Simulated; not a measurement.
# WC, a composed functional: a self-consistent calculation at fixed positions

Program: an electronic-structure code (development build), plane waves with its own PAW datasets. The cell matches entry 2102256 of the Crystallography Open Database, at 0.992 times its volume per atom.

## Input

Lengths are in Å, energies in eV and positions fractional. Keys for the starting density, mixing and convergence are left out.

```yaml
crystal:
  lattice:
    - [2.89133808, 0.0, 0.0]
    - [-1.44566904, 2.50396818, 0.0]
    - [0.0, 0.0, 2.81943856]
  atoms:
    - { symbol: W, position: [0.0, 0.0, 0.0], spin: 1.0 }
    - { symbol: C, position: [0.66667, 0.33333, 0.5], spin: 0.0 }
kpoints:
  mp_grid: { grid: [4, 4, 4], shift: [0, 0, 0] }
magnetization:
  spin_polarized: true
scf:
  occupations: { method: fermi_dirac }
hamiltonian:
  pseudopotentials: { kind: paw }
  xc:
    exchange: pbe
    correlation: pbe
    exx: { coeff: 0.246, omega: 0.246 }
basis:
  ecutwfc: 420
```

## Result

The hybrid ran on the mesh above. Its free energy and density were then corrected to a 7×7×6 mesh, by adding the change that a PBE run showed between the two meshes.

- Free energy: -10637.0483 eV per cell, -5318.5241 eV per atom (its zero depends on the PAW datasets)
- Valence electrons: 18
- k-points at the start of the run: 12
- Spin: collinear, with every site's spin moment under 0.01 μB

Electrons near each atom are the smooth valence density's integral over a sphere (radii in Å: W 1.40, C 1.06). The spheres may overlap, only waves up to 11 Å⁻¹ are summed, and the values aren't ionic charges.

| Atom | Electrons |
|---|---|
| W 1 | 13.03 |
| C 2 | 4.14 |

Long-wave Fourier components of the smooth valence density, as its integral over the cell times exp(-iG·r), in electrons:

| h k l | d, Å | Re | Im |
|---|---|---|---|
| 0 0 1 | 2.819 | 4.55 | 0.00 |
| 0 1 0 | 2.504 | 4.78 | -1.60 |
| 1 0 0 | 2.504 | 4.78 | 1.60 |
| 1 -1 0 | 2.504 | 4.78 | -1.60 |
| 0 1 1 | 1.872 | 3.84 | 0.90 |
| 0 1 -1 | 1.872 | 3.84 | 0.90 |
| 1 0 1 | 1.872 | 3.84 | -0.90 |
| 1 0 -1 | 1.872 | 3.84 | -0.90 |
| 1 -1 1 | 1.872 | 3.84 | 0.90 |
| 1 -1 -1 | 1.872 | 3.84 | 0.90 |
| 1 1 0 | 1.446 | 2.00 | 0.00 |
| 1 -2 0 | 1.446 | 2.00 | 0.00 |
| 2 -1 0 | 1.446 | 2.00 | 0.00 |
| 0 0 2 | 1.410 | 1.79 | 0.00 |

This state isn't known to be the ground state.
